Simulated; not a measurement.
# Dy2Ge6, PBE: a self-consistent calculation at fixed positions

Program: an electronic-structure code (development build), plane waves with its own PAW datasets. The cell is a known structure type with other elements put in, at an estimated volume. It was generated, and needn't be a real material.

## Input

Lengths are in Å, energies in eV and positions fractional. Keys for the starting density, mixing and convergence are left out.

```yaml
crystal:
  lattice:
    - [4.26216856, 0.0, 0.0]
    - [0.0, 4.26216856, 0.0]
    - [0.0, 0.0, 8.52433711]
  atoms:
    - { symbol: Dy, position: [0.0, 0.0, 0.0], spin: 5.0 }
    - { symbol: Dy, position: [0.0, 0.0, 0.5], spin: 5.0 }
    - { symbol: Ge, position: [0.0, 0.5, 0.25] }
    - { symbol: Ge, position: [0.0, 0.5, 0.75] }
    - { symbol: Ge, position: [0.5, 0.0, 0.25] }
    - { symbol: Ge, position: [0.5, 0.0, 0.75] }
    - { symbol: Ge, position: [0.5, 0.5, 0.0] }
    - { symbol: Ge, position: [0.5, 0.5, 0.5] }
kpoints:
  mp_grid: { grid: [4, 4, 2], shift: [0.0, 0.0, 0.0] }
magnetization:
  spin_polarized: true
scf:
  occupations: { method: methfessel_paxton, width: 0.078 }
hamiltonian:
  pseudopotentials: { kind: paw }
  xc: pbe
basis:
  ecutwfc: 420
```

## Result

- Free energy: -46983.9654 eV per cell, -5872.9957 eV per atom (its zero depends on the PAW datasets)
- Energy extrapolated to zero smearing: -46983.9655 eV per cell
- Valence electrons: 124
- k-points at the start of the run: 20 (the crystal's symmetry wasn't imposed)
- Spin: collinear
- Total spin moment of the cell: about 8.8 μB

Electrons near each atom are the smooth valence density's integral over a sphere (radii in Å: Dy 1.40, Ge 1.40). The spheres may overlap, only waves up to 11 Å⁻¹ are summed, and the values aren't ionic charges. The spin moments are the program's own, from other spheres that don't overlap.

| Atom | Electrons | Spin moment, μB |
|---|---|---|
| Dy 1 | 17.86 | 4.59 |
| Dy 2 | 17.86 | 4.59 |
| Ge 3 | 12.76 | -0.05 |
| Ge 4 | 12.76 | -0.05 |
| Ge 5 | 12.76 | -0.05 |
| Ge 6 | 12.76 | -0.05 |
| Ge 7 | 12.76 | -0.05 |
| Ge 8 | 12.76 | -0.05 |

Long-wave Fourier components of the smooth valence density, as the integral over the cell of the density times exp(-iG·r), in electrons:

| h k l | d, Å | Re | Im |
|---|---|---|---|
| 0 1 0 | 4.262 | 8.17 | 0.00 |
| 1 0 0 | 4.262 | 8.17 | 0.00 |
| 0 0 2 | 4.262 | 8.17 | 0.00 |
| 1 1 0 | 3.014 | 5.82 | 0.00 |
| 1 -1 0 | 3.014 | 5.82 | 0.00 |
| 0 1 2 | 3.014 | 5.82 | 0.00 |
| 0 1 -2 | 3.014 | 5.82 | 0.00 |
| 1 0 2 | 3.014 | 5.82 | 0.00 |
| 1 0 -2 | 3.014 | 5.82 | 0.00 |
| 1 1 2 | 2.461 | 72.3 | 0.00 |
| 1 1 -2 | 2.461 | 72.3 | 0.00 |
| 1 -1 2 | 2.461 | 72.3 | 0.00 |
| 1 -1 -2 | 2.461 | 72.3 | 0.00 |
| 0 2 0 | 2.131 | 64.3 | 0.00 |

This state isn't known to be the ground state. An open f shell has many self-consistent states, and a run often ends in a higher one.
